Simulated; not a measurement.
# Cd2Yb2Ge2, PBE: a self-consistent calculation at fixed positions

Program: an electronic-structure code (development build), plane waves with its own PAW datasets. The cell is a known structure type with other elements put in, then strained and with its atoms displaced. It was generated, and needn't be a real material.

## Input

Lengths are in Å, energies in eV and positions fractional. Keys for the starting density, mixing and convergence are left out.

```yaml
crystal:
  lattice:
    - [-0.043875, 4.234595, -0.059128]
    - [5.708193, -2.176901, -0.025393]
    - [-1.26222, 2.211475, -5.702373]
  atoms:
    - { symbol: Cd, position: [0.131976, 0.773424, 0.40179] }
    - { symbol: Cd, position: [0.806854, 0.17869, 0.619331] }
    - { symbol: Yb, position: [0.487443, 0.663984, 0.783123] }
    - { symbol: Yb, position: [0.545576, 0.343816, 0.239772] }
    - { symbol: Ge, position: [0.11659, 0.104197, 0.830722] }
    - { symbol: Ge, position: [0.860823, 0.904154, 0.205104] }
kpoints:
  mp_grid: { grid: [5, 3, 3], shift: [0.5, 0.0, 0.5] }
magnetization:
  spin_polarized: false
scf:
  occupations: { method: methfessel_paxton, width: 0.1891 }
  lower_state_search: "off"
hamiltonian:
  pseudopotentials: { kind: paw }
  xc: pbe
basis:
  ecutwfc: 420
```

## Result

- Free energy: -52689.7421 eV per cell, -8781.6237 eV per atom (its zero depends on the PAW datasets)
- Energy extrapolated to zero smearing: -52689.7936 eV per cell
- Valence electrons: 116
- k-points at the start of the run: 23
- Spin: not polarised

Electrons near each atom are the smooth valence density's integral over a sphere (radii in Å: Cd 1.40, Yb 1.40, Ge 1.40). The spheres may overlap, only waves up to 11 Å⁻¹ are summed, and the values aren't ionic charges.

| Atom | Electrons |
|---|---|
| Cd 1 | 18.98 |
| Cd 2 | 19.03 |
| Yb 3 | 22.04 |
| Yb 4 | 22.03 |
| Ge 5 | 13.09 |
| Ge 6 | 13.10 |

Long-wave Fourier components of the smooth valence density, as the integral over the cell of the density times exp(-iG·r), in electrons:

| h k l | d, Å | Re | Im |
|---|---|---|---|
| 0 0 1 | 5.683 | -12.1 | 0.33 |
| 0 1 0 | 5.566 | 7.65 | 1.58 |
| 0 1 -1 | 4.456 | -1.94 | -4.94 |
| 1 -1 1 | 3.875 | -18.9 | 4.71 |
| 1 0 0 | 3.774 | -5.24 | 7.93 |
| 1 0 1 | 3.669 | -6.70 | -4.73 |
| 1 -1 0 | 3.641 | 14.6 | 0.14 |
| 0 1 1 | 3.624 | -3.40 | 1.61 |
| 1 -1 2 | 2.890 | -14.2 | 4.29 |
| 1 -2 1 | 2.846 | 51.4 | -7.92 |
| 0 0 2 | 2.841 | -38.1 | 6.64 |
| 1 0 -1 | 2.794 | -13.9 | -0.20 |
| 0 2 0 | 2.783 | -27.9 | -5.91 |
| 1 1 0 | 2.778 | 46.8 | 5.67 |

This state isn't known to be the ground state.
